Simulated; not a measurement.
# In5Zn4, HSE06: a self-consistent calculation at fixed positions

Program: an electronic-structure code (development build), plane waves with its own PAW datasets. The cell is a known structure type with other elements put in, at an estimated volume. It was generated, and needn't be a real material.

## Input

Lengths are in Å, energies in eV and positions fractional. Keys for the starting density, mixing and convergence are left out.

```yaml
crystal:
  lattice:
    - [0.0, 0.0, 3.640538]
    - [5.030583, -5.030583, 1.820269]
    - [5.030583, 5.030583, -1.820269]
  atoms:
    - { symbol: In, position: [0.328, 0.0, 0.656] }
    - { symbol: In, position: [0.328, 0.344, 0.0] }
    - { symbol: In, position: [0.672, 0.0, 0.344] }
    - { symbol: In, position: [0.672, 0.656, 0.0] }
    - { symbol: Zn, position: [0.0, 0.348, 0.348] }
    - { symbol: Zn, position: [0.348, 0.652, 0.348] }
    - { symbol: Zn, position: [0.0, 0.652, 0.652] }
    - { symbol: Zn, position: [0.652, 0.348, 0.652] }
    - { symbol: In, position: [0.0, 0.0, 0.0] }
kpoints:
  mp_grid: { grid: [3, 2, 2], shift: [0, 0, 0] }
magnetization:
  spin_polarized: false
scf:
  occupations: { method: fermi_dirac }
hamiltonian:
  pseudopotentials: { kind: paw }
  xc: hse06
basis:
  ecutwfc: 420
```

## Result

The hybrid ran on the mesh above. Its free energy and density were then corrected to a 5×3×3 mesh, by adding the change that a PBE run showed between the two meshes.

- Free energy: -41282.8640 eV per cell, -4586.9849 eV per atom (its zero depends on the PAW datasets)
- Valence electrons: 113
- k-points at the start of the run: 6
- Spin: not polarised

Electrons near each atom are the smooth valence density's integral over a sphere (radii in Å: In 1.40, Zn 1.40). The spheres may overlap, only waves up to 11 Å⁻¹ are summed, and the values aren't ionic charges.

| Atom | Electrons |
|---|---|
| In 1 | 11.52 |
| In 2 | 11.52 |
| In 3 | 11.52 |
| In 4 | 11.52 |
| Zn 5 | 11.06 |
| Zn 6 | 11.06 |
| Zn 7 | 11.06 |
| Zn 8 | 11.06 |
| In 9 | 11.48 |

Long-wave Fourier components of the smooth valence density, as its integral over the cell times exp(-iG·r), in electrons:

| h k l | d, Å | Re | Im |
|---|---|---|---|
| 0 0 1 | 7.114 | -3.87 | 0.00 |
| 0 1 0 | 7.114 | -3.87 | 0.00 |
| 0 1 1 | 5.031 | 1.06 | 0.00 |
| 0 1 -1 | 5.031 | 1.08 | 0.00 |
| 0 0 2 | 3.557 | 7.16 | 0.00 |
| 0 2 0 | 3.557 | 7.16 | 0.00 |
| 1 0 0 | 3.423 | 0.20 | 0.00 |
| 1 0 -1 | 3.423 | 0.20 | 0.00 |
| 1 1 0 | 3.423 | 0.20 | 0.00 |
| 1 1 -1 | 3.423 | 0.21 | 0.00 |
| 0 1 2 | 3.182 | -0.24 | 0.00 |
| 0 1 -2 | 3.182 | -0.25 | 0.00 |
| 0 2 1 | 3.182 | -0.24 | 0.00 |
| 0 2 -1 | 3.182 | -0.25 | 0.00 |

This state isn't known to be the ground state.
